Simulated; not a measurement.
# Hg3Rh3O2NiNa, a composed functional +U: a self-consistent calculation at fixed positions

Program: an electronic-structure code (development build), plane waves with its own PAW datasets. The cell is a stack of two films. It was generated, and needn't be a real material.

## Input

Lengths are in Å, energies in eV and positions fractional. Keys for the starting density, mixing and convergence are left out.

```yaml
crystal:
  lattice:
    - [3.085908, -0.021155, 0.004719]
    - [-0.668204, -2.766484, -0.052958]
    - [0.027214, 0.326467, 17.675286]
  atoms:
    - { symbol: Hg, position: [0.518556, 0.379586, 0.177401] }
    - { symbol: Hg, position: [0.559917, 0.502487, 0.39325] }
    - { symbol: Hg, position: [0.536771, 0.458413, 0.632252] }
    - { symbol: Rh, position: [0.064013, 0.022866, 0.058759], spin: 1.0 }
    - { symbol: Rh, position: [0.123537, 0.947557, 0.28911], spin: 1.0 }
    - { symbol: Rh, position: [0.060941, 0.042161, 0.516336], spin: 1.0 }
    - { symbol: O, position: [0.814559, 0.568135, 0.844724] }
    - { symbol: O, position: [0.308917, 0.752758, 0.737694] }
    - { symbol: Ni, position: [0.16948, 0.163018, 0.789232], spin: 2.0 }
    - { symbol: Na, position: [0.483329, 0.853957, 0.939099] }
kpoints:
  mp_grid: { grid: [6, 6, 1], shift: [0.5, 0.5, 0.0] }
magnetization:
  spin_polarized: true
scf:
  occupations: { method: cold, width: 0.0141 }
hamiltonian:
  pseudopotentials: { kind: paw }
  xc: { exchange: r2scan, correlation: pbesol }
  hubbard:
    projectors: all-electron-ortho-atomic
    sites:
      - { species: Ni, l: d, u_eff: 6.19 }
      - { species: Rh, l: d, u_eff: 3.33 }
total_charge: 2
basis:
  ecutwfc: 500
```

## Result

- Free energy: -69294.2332 eV per cell, -6929.4233 eV per atom (its zero depends on the PAW datasets)
- Energy extrapolated to zero smearing: -69294.2332 eV per cell
- Valence electrons: 148
- k-points at the start of the run: 18
- Spin: collinear
- Total spin moment of the cell: about 5.1 μB

Electrons near each atom are the smooth valence density's integral over a sphere (radii in Å: Hg 1.40, Rh 1.40, O 0.95, Ni 1.38, Na 1.40). The spheres may overlap, only waves up to 11 Å⁻¹ are summed, and the values aren't ionic charges. The spin moments are the program's own, from other spheres that don't overlap.

| Atom | Electrons | Spin moment, μB |
|---|---|---|
| Hg 1 | 18.68 | 0.00 |
| Hg 2 | 18.68 | 0.00 |
| Hg 3 | 18.56 | 0.00 |
| Rh 4 | 15.84 | 1.52 |
| Rh 5 | 16.21 | 0.83 |
| Rh 6 | 15.82 | 1.58 |
| O 7 | 5.55 | -0.42 |
| O 8 | 5.86 | -0.18 |
| Ni 9 | 18.56 | 1.29 |
| Na 10 | 8.44 | 0.00 |

Long-wave Fourier components of the smooth valence density, as its integral over the cell times exp(-iG·r), in electrons:

| h k l | d, Å | Re | Im |
|---|---|---|---|
| 0 0 1 | 17.666 | -9.66 | -4.48 |
| 0 0 2 | 8.833 | -12.6 | -3.07 |
| 0 0 3 | 5.889 | -5.23 | -8.46 |
| 0 0 4 | 4.417 | -2.60 | -12.4 |
| 0 0 5 | 3.533 | 16.8 | 1.58 |
| 1 0 0 | 3.005 | -8.89 | -19.2 |
| 1 0 -1 | 2.965 | -0.19 | -6.87 |
| 1 0 1 | 2.959 | 11.6 | -0.71 |
| 0 0 6 | 2.944 | 2.28 | 7.67 |
| 1 0 -2 | 2.849 | 5.08 | 5.99 |
| 1 0 2 | 2.840 | 7.12 | 17.4 |
| 0 1 0 | 2.770 | 4.37 | -11.4 |
| 0 1 -1 | 2.752 | 12.2 | 2.04 |
| 0 1 1 | 2.721 | 14.3 | 1.23 |

A later search on this cell and these settings reached a state 3.8 meV per atom lower, so the state above isn't the ground state.
